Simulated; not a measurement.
# Hg4Br4S4Cu4, r2SCAN: a self-consistent calculation at fixed positions

Program: an electronic-structure code (development build), plane waves with its own PAW datasets. The cell is strained, with displaced atoms. It was generated, and needn't be a real material.

## Input

Lengths are in Å, energies in eV and positions fractional. Keys for the starting density, mixing and convergence are left out.

```yaml
crystal:
  lattice:
    - [9.953933, -0.015288, 0.210467]
    - [-0.014028, 9.344139, 0.053039]
    - [0.087013, 0.023898, 4.059034]
  atoms:
    - { symbol: Hg, position: [0.246397, 0.225402, 0.512261] }
    - { symbol: Hg, position: [0.745186, 0.771846, 0.501677] }
    - { symbol: Br, position: [0.249425, 0.979378, 0.000832] }
    - { symbol: Br, position: [0.749865, 0.022467, 0.997251] }
    - { symbol: Hg, position: [0.501715, 0.503922, 0.499959] }
    - { symbol: Hg, position: [0.998152, 0.503027, 0.504567] }
    - { symbol: S, position: [0.483168, 0.24383, 0.501037] }
    - { symbol: S, position: [0.516067, 0.760751, 0.490118] }
    - { symbol: S, position: [0.984323, 0.762391, 0.501191] }
    - { symbol: S, position: [0.009471, 0.243157, 0.502664] }
    - { symbol: Br, position: [0.249943, 0.536168, 0.001163] }
    - { symbol: Br, position: [0.75135, 0.460743, 0.0061] }
    - { symbol: Cu, position: [0.573671, 0.206956, 0.001584] }
    - { symbol: Cu, position: [0.420858, 0.794316, 0.994972] }
    - { symbol: Cu, position: [0.080119, 0.797204, 0.004944] }
    - { symbol: Cu, position: [0.92112, 0.205712, 0.988404] }
kpoints:
  mp_grid: { grid: [2, 2, 5], shift: [0.0, 0.5, 0.0] }
magnetization:
  spin_polarized: false
scf:
  occupations: { method: fermi_dirac }
  lower_state_search: "off"
hamiltonian:
  pseudopotentials: { kind: paw }
  xc: r2scan
basis:
  ecutwfc: 500
```

## Result

- Free energy: -96636.7439 eV per cell, -6039.7965 eV per atom (its zero depends on the PAW datasets)
- Energy extrapolated to zero smearing: -96636.7433 eV per cell
- Valence electrons: 208
- k-points at the start of the run: 10
- Spin: not polarised

Electrons near each atom are the smooth valence density's integral over a sphere (radii in Å: Hg 1.40, Br 1.40, S 1.32, Cu 1.40). The spheres may overlap, only waves up to 11 Å⁻¹ are summed, and the values aren't ionic charges.

| Atom | Electrons |
|---|---|
| Hg 1 | 18.66 |
| Hg 2 | 18.70 |
| Br 3 | 6.18 |
| Br 4 | 6.17 |
| Hg 5 | 18.57 |
| Hg 6 | 18.57 |
| S 7 | 5.51 |
| S 8 | 5.56 |
| S 9 | 5.49 |
| S 10 | 5.54 |
| Br 11 | 6.05 |
| Br 12 | 6.06 |
| Cu 13 | 18.55 |
| Cu 14 | 18.54 |
| Cu 15 | 18.56 |
| Cu 16 | 18.62 |

Long-wave Fourier components of the smooth valence density, as its integral over the cell times exp(-iG·r), in electrons:

| h k l | d, Å | Re | Im |
|---|---|---|---|
| 1 0 0 | 9.947 | -0.37 | -0.07 |
| 0 1 0 | 9.344 | -10.4 | 0.51 |
| 1 -1 0 | 6.822 | 1.02 | -0.13 |
| 1 1 0 | 6.799 | -0.35 | -1.93 |
| 2 0 0 | 4.973 | 35.0 | -0.77 |
| 0 2 0 | 4.672 | -54.2 | -0.60 |
| 2 -1 0 | 4.396 | -26.2 | 0.06 |
| 2 1 0 | 4.384 | -23.6 | -0.79 |
| 1 -2 0 | 4.234 | -4.94 | -0.09 |
| 1 2 0 | 4.223 | 6.59 | 0.63 |
| 0 0 1 | 4.056 | 6.42 | 2.52 |
| 1 0 1 | 3.813 | 0.36 | -0.07 |
| 0 1 1 | 3.737 | 43.8 | -0.63 |
| 0 1 -1 | 3.705 | 39.4 | -1.15 |

This state isn't known to be the ground state.
